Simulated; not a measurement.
# Te6Os4Ti2, a composed functional: a self-consistent calculation at fixed positions

Program: an electronic-structure code (development build), plane waves with its own PAW datasets. The cell is a known structure type with other elements put in, at an estimated volume. It was generated, and needn't be a real material.

## Input

Lengths are in Å, energies in eV and positions fractional. Keys for the starting density, mixing and convergence are left out.

```yaml
crystal:
  lattice:
    - [0.0, 4.003132, 0.0]
    - [9.947834, -2.001566, 0.0]
    - [0.733531, 0.0, -7.098259]
  atoms:
    - { symbol: Te, position: [0.418, 0.836, 0.86962] }
    - { symbol: Te, position: [0.582, 0.164, 0.13038] }
    - { symbol: Te, position: [0.08798, 0.17596, 0.67275] }
    - { symbol: Te, position: [0.91202, 0.82404, 0.32725] }
    - { symbol: Os, position: [0.95531, 0.91062, 0.6541] }
    - { symbol: Os, position: [0.04469, 0.08938, 0.3459] }
    - { symbol: Os, position: [0.28681, 0.57362, 0.92889] }
    - { symbol: Os, position: [0.71319, 0.42638, 0.07111] }
    - { symbol: Ti, position: [0.35326, 0.70652, 0.5601] }
    - { symbol: Ti, position: [0.64674, 0.29348, 0.4399] }
    - { symbol: Te, position: [0.24751, 0.49502, 0.2908] }
    - { symbol: Te, position: [0.75249, 0.50498, 0.7092] }
kpoints:
  mp_grid: { grid: [5, 2, 3], shift: [0.0, 0.0, 0.5] }
magnetization:
  spin_polarized: false
scf:
  occupations: { method: fermi_dirac }
  lower_state_search: "off"
hamiltonian:
  pseudopotentials: { kind: paw }
  xc: { exchange: r2scan, correlation: pbe }
basis:
  ecutwfc: 500
```

## Result

- Free energy: -92556.1337 eV per cell, -7713.0111 eV per atom (its zero depends on the PAW datasets)
- Energy extrapolated to zero smearing: -92555.9817 eV per cell
- Valence electrons: 184
- k-points at the start of the run: 16
- Spin: not polarised

Electrons near each atom are the smooth valence density's integral over a sphere (radii in Å: Te 1.40, Os 1.40, Ti 1.40). The spheres may overlap, only waves up to 11 Å⁻¹ are summed, and the values aren't ionic charges.

| Atom | Electrons |
|---|---|
| Te 1 | 14.34 |
| Te 2 | 14.34 |
| Te 3 | 14.28 |
| Te 4 | 14.28 |
| Os 5 | 14.97 |
| Os 6 | 14.97 |
| Os 7 | 15.00 |
| Os 8 | 15.00 |
| Ti 9 | 10.84 |
| Ti 10 | 10.84 |
| Te 11 | 14.30 |
| Te 12 | 14.30 |

Long-wave Fourier components of the smooth valence density, as its integral over the cell times exp(-iG·r), in electrons:

| h k l | d, Å | Re | Im |
|---|---|---|---|
| 0 1 0 | 9.895 | -8.60 | 0.00 |
| 0 0 1 | 7.098 | -11.4 | 0.00 |
| 0 1 1 | 6.071 | -40.6 | 0.00 |
| 0 1 -1 | 5.506 | 1.56 | 0.00 |
| 0 2 0 | 4.948 | 8.05 | 0.00 |
| 0 2 1 | 4.270 | 11.4 | 0.00 |
| 1 0 0 | 3.924 | 6.02 | 0.00 |
| 1 -1 0 | 3.924 | 6.02 | 0.00 |
| 0 2 -1 | 3.876 | 16.7 | 0.00 |
| 0 0 2 | 3.549 | -14.6 | 0.00 |
| 1 0 1 | 3.464 | -21.7 | 0.00 |
| 1 -1 -1 | 3.464 | -21.7 | 0.00 |
| 0 1 2 | 3.455 | -28.0 | 0.00 |
| 1 1 0 | 3.422 | 38.3 | 0.00 |

This state isn't known to be the ground state.
